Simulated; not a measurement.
# Se2SbTl, PBE: a self-consistent calculation at fixed positions

Program: an electronic-structure code (development build), plane waves with its own PAW datasets. The cell is a known structure type with other elements put in, then strained and with its atoms displaced. It was generated, and needn't be a real material.

## Input

Lengths are in Å, energies in eV and positions fractional. Keys for the starting density, mixing and convergence are left out.

```yaml
crystal:
  lattice:
    - [2.124087, 3.695905, 0.003203]
    - [-2.154966, 3.713734, -0.007562]
    - [0.02919, -2.474295, 7.511203]
  atoms:
    - { symbol: Se, position: [0.35228, 0.14873, 0.755639] }
    - { symbol: Se, position: [0.793471, 0.7903, 0.296206] }
    - { symbol: Sb, position: [0.489393, 0.501165, 0.528676] }
    - { symbol: Tl, position: [0.01642, 0.984277, 0.000816] }
kpoints:
  mp_grid: { grid: [5, 5, 3], shift: [0.5, 0.0, 0.0] }
magnetization:
  spin_polarized: false
scf:
  occupations: { method: fermi_dirac }
  lower_state_search: "off"
hamiltonian:
  pseudopotentials: { kind: paw }
  xc: pbe
basis:
  ecutwfc: 420
```

## Result

- Free energy: -28867.8178 eV per cell, -7216.9545 eV per atom (its zero depends on the PAW datasets)
- Energy extrapolated to zero smearing: -28867.8151 eV per cell
- Valence electrons: 60
- k-points at the start of the run: 38
- Spin: not polarised

Electrons near each atom are the smooth valence density's integral over a sphere (radii in Å: Se 1.40, Sb 1.40, Tl 1.40). The spheres may overlap, only waves up to 11 Å⁻¹ are summed, and the values aren't ionic charges.

| Atom | Electrons |
|---|---|
| Se 1 | 14.96 |
| Se 2 | 14.85 |
| Sb 3 | 12.80 |
| Tl 4 | 11.20 |

Long-wave Fourier components of the smooth valence density, as its integral over the cell times exp(-iG·r), in electrons:

| h k l | d, Å | Re | Im |
|---|---|---|---|
| 0 0 1 | 7.510 | -5.46 | 2.93 |
| 0 0 2 | 3.755 | -4.58 | 3.92 |
| 0 1 0 | 3.666 | 8.44 | 2.87 |
| 1 1 -1 | 3.656 | -4.73 | -2.02 |
| 1 0 0 | 3.646 | -5.84 | 0.47 |
| 0 1 -1 | 3.537 | -3.57 | -5.36 |
| 1 1 0 | 3.518 | -4.37 | 6.59 |
| 1 0 -1 | 3.505 | -4.18 | 8.18 |
| 1 1 -2 | 3.097 | 37.5 | 5.03 |
| 0 1 1 | 3.096 | 34.6 | -0.43 |
| 1 0 1 | 3.093 | 34.0 | -14.8 |
| 0 1 -2 | 2.875 | -4.86 | -4.17 |
| 1 1 1 | 2.860 | 5.39 | -2.40 |
| 1 0 -2 | 2.851 | 7.70 | -5.28 |

This state isn't known to be the ground state.
